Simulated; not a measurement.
# O6PtMn, r2SCAN: a self-consistent calculation at fixed positions

Program: an electronic-structure code (development build), plane waves with its own PAW datasets. The cell is a known structure type with other elements put in, at an estimated volume. It was generated, and needn't be a real material.

## Input

Lengths are in Å, energies in eV and positions fractional. Keys for the starting density, mixing and convergence are left out.

```yaml
crystal:
  lattice:
    - [4.676431, 0.0, 0.0]
    - [-2.338215, 4.049908, 0.0]
    - [0.0, -2.699936, 4.357928]
  atoms:
    - { symbol: O, position: [0.239, 0.888, 0.76] }
    - { symbol: O, position: [0.872, 0.111, 0.76] }
    - { symbol: O, position: [0.649, 0.521, 0.76] }
    - { symbol: O, position: [0.761, 0.112, 0.24] }
    - { symbol: O, position: [0.128, 0.889, 0.24] }
    - { symbol: O, position: [0.351, 0.479, 0.24] }
    - { symbol: Pt, position: [0.0, 0.0, 0.0] }
    - { symbol: Mn, position: [0.5, 0.0, 0.5] }
kpoints:
  mp_grid: { grid: [5, 5, 4], shift: [0.0, 0.5, 0.5] }
magnetization:
  spin_polarized: false
scf:
  occupations: { method: cold, width: 0.112 }
  lower_state_search: "off"
hamiltonian:
  pseudopotentials: { kind: paw }
  xc: r2scan
basis:
  ecutwfc: 500
```

## Result

- Free energy: -19836.8816 eV per cell, -2479.6102 eV per atom (its zero depends on the PAW datasets)
- Energy extrapolated to zero smearing: -19836.8809 eV per cell
- Valence electrons: 69
- k-points at the start of the run: 50
- Spin: not polarised

Electrons near each atom are the smooth valence density's integral over a sphere (radii in Å: O 0.95, Pt 1.40, Mn 1.40). The spheres may overlap, only waves up to 11 Å⁻¹ are summed, and the values aren't ionic charges.

| Atom | Electrons |
|---|---|
| O 1 | 5.82 |
| O 2 | 5.82 |
| O 3 | 5.82 |
| O 4 | 5.82 |
| O 5 | 5.82 |
| O 6 | 5.82 |
| Pt 7 | 20.19 |
| Mn 8 | 15.89 |

Long-wave Fourier components of the smooth valence density, as its integral over the cell times exp(-iG·r), in electrons:

| h k l | d, Å | Re | Im |
|---|---|---|---|
| 0 0 1 | 4.358 | 3.29 | 0.00 |
| 0 1 -1 | 3.869 | 2.71 | 0.00 |
| 1 0 0 | 3.869 | 2.71 | 0.00 |
| 1 -1 0 | 3.869 | 2.71 | 0.00 |
| 1 0 -1 | 3.443 | 27.6 | 0.00 |
| 0 1 0 | 3.443 | 27.6 | 0.00 |
| 1 -1 1 | 3.443 | 27.5 | 0.00 |
| 0 1 -2 | 2.543 | 13.9 | 0.00 |
| 1 0 1 | 2.543 | 13.9 | 0.00 |
| 1 -1 -1 | 2.543 | 13.9 | 0.00 |
| 1 1 -1 | 2.338 | 6.76 | 0.00 |
| 1 -2 1 | 2.338 | 6.76 | 0.00 |
| 2 -1 0 | 2.338 | 6.76 | 0.00 |
| 1 0 -2 | 2.197 | -1.43 | 0.00 |

This state isn't known to be the ground state.
